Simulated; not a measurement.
# V6H2Ge2, r2SCAN: a self-consistent calculation at fixed positions

Program: an electronic-structure code (development build), plane waves with its own PAW datasets. The cell is a known structure type with other elements put in, at an estimated volume. It was generated, and needn't be a real material.

## Input

Lengths are in Å, energies in eV and positions fractional. Keys for the starting density, mixing and convergence are left out.

```yaml
crystal:
  lattice:
    - [5.365106, 0.0, 0.0]
    - [-2.682553, 4.646321, 0.0]
    - [-2.682553, 1.548774, 5.369542]
  atoms:
    - { symbol: V, position: [0.9112, 0.7188, 0.7446] }
    - { symbol: V, position: [0.2812, 0.4478, 0.7446] }
    - { symbol: V, position: [0.5522, 0.0888, 0.7446] }
    - { symbol: V, position: [0.0888, 0.2812, 0.2554] }
    - { symbol: V, position: [0.7188, 0.5522, 0.2554] }
    - { symbol: V, position: [0.4478, 0.9112, 0.2554] }
    - { symbol: H, position: [0.3302, 0.6698, 0.9906] }
    - { symbol: H, position: [0.6698, 0.3302, 0.0094] }
    - { symbol: Ge, position: [0.059, 0.941, 0.177] }
    - { symbol: Ge, position: [0.941, 0.059, 0.823] }
kpoints:
  mp_grid: { grid: [4, 4, 4], shift: [0.0, 0.0, 0.0] }
magnetization:
  spin_polarized: false
scf:
  occupations: { method: fermi_dirac }
  lower_state_search: "off"
hamiltonian:
  pseudopotentials: { kind: paw }
  xc: r2scan
basis:
  ecutwfc: 500
```

## Result

- Free energy: -26122.7717 eV per cell, -2612.2772 eV per atom (its zero depends on the PAW datasets)
- Energy extrapolated to zero smearing: -26122.5836 eV per cell
- Valence electrons: 108
- k-points at the start of the run: 14
- Spin: not polarised

Electrons near each atom are the smooth valence density's integral over a sphere (radii in Å: V 1.40, H 0.66, Ge 1.40). The spheres may overlap, only waves up to 11 Å⁻¹ are summed, and the values aren't ionic charges.

| Atom | Electrons |
|---|---|
| V 1 | 12.36 |
| V 2 | 12.36 |
| V 3 | 12.36 |
| V 4 | 12.36 |
| V 5 | 12.36 |
| V 6 | 12.36 |
| H 7 | 0.61 |
| H 8 | 0.61 |
| Ge 9 | 15.26 |
| Ge 10 | 15.26 |

Long-wave Fourier components of the smooth valence density, as its integral over the cell times exp(-iG·r), in electrons:

| h k l | d, Å | Re | Im |
|---|---|---|---|
| 0 0 1 | 5.370 | 10.1 | 0.00 |
| 0 1 0 | 4.464 | 14.8 | 0.00 |
| 1 0 0 | 4.464 | 14.8 | 0.00 |
| 1 -1 -1 | 4.464 | 14.8 | 0.00 |
| 0 1 1 | 4.025 | 13.4 | 0.00 |
| 1 -1 0 | 4.025 | 13.4 | 0.00 |
| 1 0 -1 | 4.025 | 13.4 | 0.00 |
| 1 -1 -2 | 3.043 | 3.48 | 0.00 |
| 0 1 -1 | 3.043 | 3.48 | 0.00 |
| 1 0 1 | 3.043 | 3.48 | 0.00 |
| 0 0 2 | 2.685 | -56.0 | 0.00 |
| 1 1 0 | 2.683 | -2.67 | 0.00 |
| 1 -2 -1 | 2.683 | -2.67 | 0.00 |
| 2 -1 -1 | 2.683 | -2.67 | 0.00 |

This state isn't known to be the ground state.
